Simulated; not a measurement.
# IrN2C2S2, r2SCAN: a self-consistent calculation at fixed positions

Program: an electronic-structure code (development build), plane waves with its own PAW datasets. The cell is a known structure type with other elements put in, at an estimated volume. It was generated, and needn't be a real material.

## Input

Lengths are in Å, energies in eV and positions fractional. Keys for the starting density, mixing and convergence are left out.

```yaml
crystal:
  lattice:
    - [0.0, 3.87264768, 0.0]
    - [5.40488836, -1.93632335, 0.0]
    - [1.6415163, 0.0, -5.98069823]
  atoms:
    - { symbol: Ir, position: [0.0, 0.0, 0.0] }
    - { symbol: "N", position: [0.8555, 0.711, 0.8277] }
    - { symbol: "N", position: [0.1445, 0.289, 0.1723] }
    - { symbol: C, position: [0.7535, 0.507, 0.7722] }
    - { symbol: C, position: [0.2465, 0.493, 0.2278] }
    - { symbol: S, position: [0.6257, 0.2514, 0.7279] }
    - { symbol: S, position: [0.3743, 0.7486, 0.2721] }
kpoints:
  mp_grid: { grid: [5, 4, 3], shift: [0.0, 0.5, 0.0] }
magnetization:
  spin_polarized: false
scf:
  occupations: { method: fermi_dirac }
  lower_state_search: "off"
hamiltonian:
  pseudopotentials: { kind: paw }
  xc: r2scan
basis:
  ecutwfc: 500
```

## Result

- Free energy: -15028.8719 eV per cell, -2146.9817 eV per atom (its zero depends on the PAW datasets)
- Energy extrapolated to zero smearing: -15028.8128 eV per cell
- Valence electrons: 47
- k-points at the start of the run: 30
- Spin: not polarised

Electrons near each atom are the smooth valence density's integral over a sphere (radii in Å: Ir 1.40, N 1.02, C 1.06, S 1.32). The spheres may overlap, only waves up to 11 Å⁻¹ are summed, and the values aren't ionic charges.

| Atom | Electrons |
|---|---|
| Ir 1 | 15.71 |
| N 2 | 5.19 |
| N 3 | 5.19 |
| C 4 | 4.90 |
| C 5 | 4.90 |
| S 6 | 5.97 |
| S 7 | 5.97 |

Long-wave Fourier components of the smooth valence density, as its integral over the cell times exp(-iG·r), in electrons:

| h k l | d, Å | Re | Im |
|---|---|---|---|
| 0 0 1 | 5.981 | 18.5 | 0.00 |
| 0 1 0 | 5.212 | 5.30 | 0.00 |
| 0 1 1 | 4.575 | 12.1 | 0.00 |
| 1 0 0 | 3.630 | 11.7 | 0.00 |
| 1 -1 0 | 3.630 | 11.7 | 0.00 |
| 0 1 -1 | 3.498 | 9.96 | 0.00 |
| 1 -1 -1 | 3.239 | -0.53 | 0.00 |
| 1 0 1 | 3.239 | -0.54 | 0.00 |
| 0 0 2 | 2.990 | -2.93 | 0.00 |
| 1 0 -1 | 2.984 | 24.7 | 0.00 |
| 1 -1 1 | 2.984 | 24.7 | 0.00 |
| 0 1 2 | 2.953 | 8.34 | 0.00 |
| 0 2 1 | 2.661 | 10.2 | 0.00 |
| 0 2 0 | 2.606 | 3.09 | 0.00 |

This state isn't known to be the ground state.
